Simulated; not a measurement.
# CRhF6, PBEsol with spin-orbit coupling: a self-consistent calculation at fixed positions

Program: an electronic-structure code (development build), plane waves with its own PAW datasets. The cell is a known structure type with other elements put in, then strained and with its atoms displaced. It was generated, and needn't be a real material.

## Input

Lengths are in Å, energies in eV and positions fractional. Keys for the starting density, mixing and convergence are left out.

```yaml
crystal:
  lattice:
    - [2.590433, 4.177861, 0.10309]
    - [-2.332319, 4.028839, 0.107778]
    - [-0.090237, -2.626515, 4.319719]
  atoms:
    - { symbol: C, position: [0.47456, 0.499244, 0.522847] }
    - { symbol: Rh, position: [0.984299, 0.980799, 0.000634], spin: 1, spin_axis: [-0.01785, -0.51945, 0.85432] }
    - { symbol: F, position: [0.256574, 0.631583, 0.788637] }
    - { symbol: F, position: [0.917701, 0.221295, 0.756323] }
    - { symbol: F, position: [0.639125, 0.87113, 0.778866] }
    - { symbol: F, position: [0.706838, 0.386012, 0.225961] }
    - { symbol: F, position: [0.139253, 0.788538, 0.286619] }
    - { symbol: F, position: [0.422779, 0.028648, 0.226989] }
kpoints:
  mp_grid: { grid: [4, 5, 4], shift: [0.5, 0.5, 0.0] }
magnetization:
  noncollinear: true
  spin_orbit: true
scf:
  occupations: { method: fermi_dirac, width: 0.0338 }
hamiltonian:
  pseudopotentials: { kind: paw_fr }
  xc: pbesol
total_charge: 2
basis:
  ecutwfc: 420
```

## Result

- Free energy: -11384.7931 eV per cell, -1423.0991 eV per atom (its zero depends on the PAW datasets)
- Energy extrapolated to zero smearing: -11384.7880 eV per cell
- Valence electrons: 61
- k-points at the start of the run: 80
- Spin: spinor wavefunctions
- Total spin moment of the cell: about (-1.3, 2.1, 1.2) μB

Electrons near each atom are the smooth valence density's integral over a sphere (radii in Å: C 1.06, Rh 1.40, F 0.96). The spheres may overlap, only waves up to 11 Å⁻¹ are summed, and the values aren't ionic charges. The spin moments are the program's own, under a smooth weight round each atom that overlaps its neighbours', so an atom can show some of a neighbour's spin and they needn't add up to the total.

| Atom | Electrons | Spin moment (x, y, z), μB |
|---|---|---|
| C 1 | 2.67 | -0.04, 0.06, 0.04 |
| Rh 2 | 17.54 | -0.63, 1.01, 0.58 |
| F 3 | 6.61 | -0.12, 0.19, 0.11 |
| F 4 | 6.55 | -0.15, 0.24, 0.14 |
| F 5 | 6.61 | -0.19, 0.30, 0.17 |
| F 6 | 6.48 | -0.13, 0.22, 0.12 |
| F 7 | 6.67 | -0.18, 0.29, 0.17 |
| F 8 | 6.46 | -0.10, 0.16, 0.09 |

Long-wave Fourier components of the smooth valence density, as its integral over the cell times exp(-iG·r), in electrons:

| h k l | d, Å | Re | Im |
|---|---|---|---|
| 0 0 1 | 4.386 | 13.5 | 0.26 |
| 1 0 0 | 4.145 | 8.01 | 0.81 |
| 0 1 0 | 3.950 | 13.7 | 5.00 |
| 1 1 -1 | 3.854 | 10.5 | 3.48 |
| 1 0 -1 | 3.582 | 14.2 | -1.39 |
| 1 1 0 | 3.557 | 20.0 | 0.15 |
| 0 1 -1 | 3.438 | 14.7 | 2.77 |
| 1 0 1 | 2.650 | 5.98 | 5.27 |
| 0 1 1 | 2.604 | 8.54 | -0.79 |
| 1 1 -2 | 2.503 | 7.94 | 2.91 |
| 1 -1 0 | 2.458 | -2.91 | 1.42 |
| 2 1 -1 | 2.451 | -4.35 | 2.18 |
| 1 2 -1 | 2.326 | -3.15 | 2.14 |
| 1 1 1 | 2.266 | 4.12 | -0.30 |

This state isn't known to be the ground state.
